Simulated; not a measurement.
# Ni4Sb4S4, PBE with spin-orbit coupling: a self-consistent calculation at fixed positions

Program: an electronic-structure code (development build), plane waves with its own PAW datasets. The cell is strained, with displaced atoms. It was generated, and needn't be a real material.

## Input

Lengths are in Å, energies in eV and positions fractional. Keys for the starting density, mixing and convergence are left out.

```yaml
crystal:
  lattice:
    - [6.072041, -0.000388, 0.001423]
    - [-0.000388, 6.106267, -0.017993]
    - [0.001423, -0.017993, 6.045223]
  atoms:
    - { symbol: Ni, position: [0.984453, 0.965466, 0.977985] }
    - { symbol: Ni, position: [0.527957, 0.014675, 0.488824] }
    - { symbol: Ni, position: [0.474419, 0.520813, 0.019501] }
    - { symbol: Ni, position: [0.029409, 0.474638, 0.530598] }
    - { symbol: Sb, position: [0.608129, 0.61964, 0.642872] }
    - { symbol: Sb, position: [0.867582, 0.362878, 0.111314] }
    - { symbol: Sb, position: [0.121577, 0.865585, 0.377004] }
    - { symbol: Sb, position: [0.373047, 0.136911, 0.874769] }
    - { symbol: S, position: [0.382789, 0.391414, 0.389247] }
    - { symbol: S, position: [0.125881, 0.621131, 0.880919] }
    - { symbol: S, position: [0.88285, 0.113367, 0.629842] }
    - { symbol: S, position: [0.614942, 0.880837, 0.116752] }
kpoints:
  mp_grid: { grid: [3, 3, 3], shift: [0.0, 0.5, 0.0] }
magnetization:
  noncollinear: true
  spin_orbit: true
scf:
  occupations: { method: methfessel_paxton, width: 0.2046 }
hamiltonian:
  pseudopotentials: { kind: paw_fr }
  xc: pbe
basis:
  ecutwfc: 420
```

## Result

- Free energy: -52919.2325 eV per cell, -4409.9360 eV per atom (its zero depends on the PAW datasets)
- Energy extrapolated to zero smearing: -52919.2332 eV per cell
- Valence electrons: 156
- k-points at the start of the run: 14
- Spin: spinor wavefunctions, with every site's spin moment under 0.01 μB

Electrons near each atom are the smooth valence density's integral over a sphere (radii in Å: Ni 1.38, Sb 1.40, S 1.32). The spheres may overlap, only waves up to 11 Å⁻¹ are summed, and the values aren't ionic charges.

| Atom | Electrons |
|---|---|
| Ni 1 | 17.71 |
| Ni 2 | 17.61 |
| Ni 3 | 17.79 |
| Ni 4 | 17.61 |
| Sb 5 | 13.09 |
| Sb 6 | 13.01 |
| Sb 7 | 13.04 |
| Sb 8 | 13.07 |
| S 9 | 5.35 |
| S 10 | 5.36 |
| S 11 | 5.33 |
| S 12 | 5.31 |

Long-wave Fourier components of the smooth valence density, as its integral over the cell times exp(-iG·r), in electrons:

| h k l | d, Å | Re | Im |
|---|---|---|---|
| 0 1 0 | 6.106 | -0.98 | 0.91 |
| 1 0 0 | 6.072 | -1.16 | -1.94 |
| 0 0 1 | 6.045 | 1.84 | 4.64 |
| 0 1 -1 | 4.309 | -1.71 | -4.87 |
| 1 -1 0 | 4.306 | 0.83 | -3.82 |
| 1 1 0 | 4.305 | 3.21 | -2.94 |
| 1 0 1 | 4.285 | 0.66 | -5.86 |
| 0 1 1 | 4.283 | -0.12 | -7.82 |
| 1 0 -1 | 4.283 | -0.02 | 7.96 |
| 1 -1 1 | 3.515 | 37.4 | 6.31 |
| 1 1 -1 | 3.513 | 36.6 | 10.0 |
| 1 1 1 | 3.501 | 38.3 | -12.1 |
| 1 -1 -1 | 3.500 | 38.4 | -13.4 |
| 0 2 0 | 3.053 | 50.4 | 3.94 |

This state isn't known to be the ground state.
